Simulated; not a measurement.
# Nd2S4, a composed functional: a self-consistent calculation at fixed positions

Program: an electronic-structure code (development build), plane waves with its own PAW datasets. The cell is a known structure type with other elements put in, at an estimated volume. It was generated, and needn't be a real material.

## Input

Lengths are in Å, energies in eV and positions fractional. Keys for the starting density, mixing and convergence are left out.

```yaml
crystal:
  lattice:
    - [0.0, 3.903768, 3.903768]
    - [3.903768, 0.0, 3.903768]
    - [3.903768, 3.903768, 0.0]
  atoms:
    - { symbol: Nd, position: [0.0, 0.0, 0.0], spin: 3.0 }
    - { symbol: Nd, position: [0.25, 0.25, 0.25], spin: 3.0 }
    - { symbol: S, position: [0.625, 0.625, 0.625] }
    - { symbol: S, position: [0.125, 0.625, 0.625] }
    - { symbol: S, position: [0.625, 0.625, 0.125] }
    - { symbol: S, position: [0.625, 0.125, 0.625] }
kpoints:
  mp_grid: { grid: [4, 4, 4], shift: [0, 0, 0] }
magnetization:
  spin_polarized: true
scf:
  occupations: { method: gaussian, width: 0.217 }
hamiltonian:
  pseudopotentials: { kind: paw }
  xc:
    exchange: pbe
    correlation: pbe
    exx: { coeff: 0.462, omega: 0.32 }
basis:
  ecutwfc: 420
```

## Result

- Free energy: -18286.6844 eV per cell, -3047.7807 eV per atom (its zero depends on the PAW datasets)
- Energy extrapolated to zero smearing: -18286.6539 eV per cell
- Valence electrons: 52
- k-points at the start of the run: 8
- Spin: collinear
- Total spin moment of the cell: about 8.5 μB

Electrons near each atom are the smooth valence density's integral over a sphere (radii in Å: Nd 1.40, S 1.32). The spheres may overlap, only waves up to 11 Å⁻¹ are summed, and the values aren't ionic charges. The spin moments are the program's own, from other spheres that don't overlap.

| Atom | Electrons | Spin moment, μB |
|---|---|---|
| Nd 1 | 11.42 | 3.51 |
| Nd 2 | 11.42 | 3.51 |
| S 3 | 5.24 | 0.12 |
| S 4 | 5.24 | 0.12 |
| S 5 | 5.24 | 0.12 |
| S 6 | 5.24 | 0.12 |

Long-wave Fourier components of the smooth valence density, as its integral over the cell times exp(-iG·r), in electrons:

| h k l | d, Å | Re | Im |
|---|---|---|---|
| 0 0 1 | 4.508 | 3.56 | -3.56 |
| 0 1 0 | 4.508 | 3.55 | -3.55 |
| 1 0 0 | 4.508 | 3.56 | -3.56 |
| 1 1 1 | 4.508 | 3.55 | 3.55 |
| 1 2 1 | 2.760 | 11.3 | 0.00 |
| 2 1 1 | 2.760 | 11.3 | 0.00 |
| 0 1 -1 | 2.760 | 11.3 | 0.00 |
| 1 0 -1 | 2.760 | 11.3 | 0.00 |
| 1 1 2 | 2.760 | 11.3 | 0.00 |
| 1 -1 0 | 2.760 | 11.3 | 0.00 |
| 0 1 2 | 2.354 | 6.66 | 6.65 |
| 0 2 1 | 2.354 | 6.64 | 6.63 |
| 1 0 2 | 2.354 | 6.65 | 6.65 |
| 1 1 -1 | 2.354 | 6.65 | -6.66 |

This state isn't known to be the ground state. An open f shell has many self-consistent states, and a run often ends in a higher one.
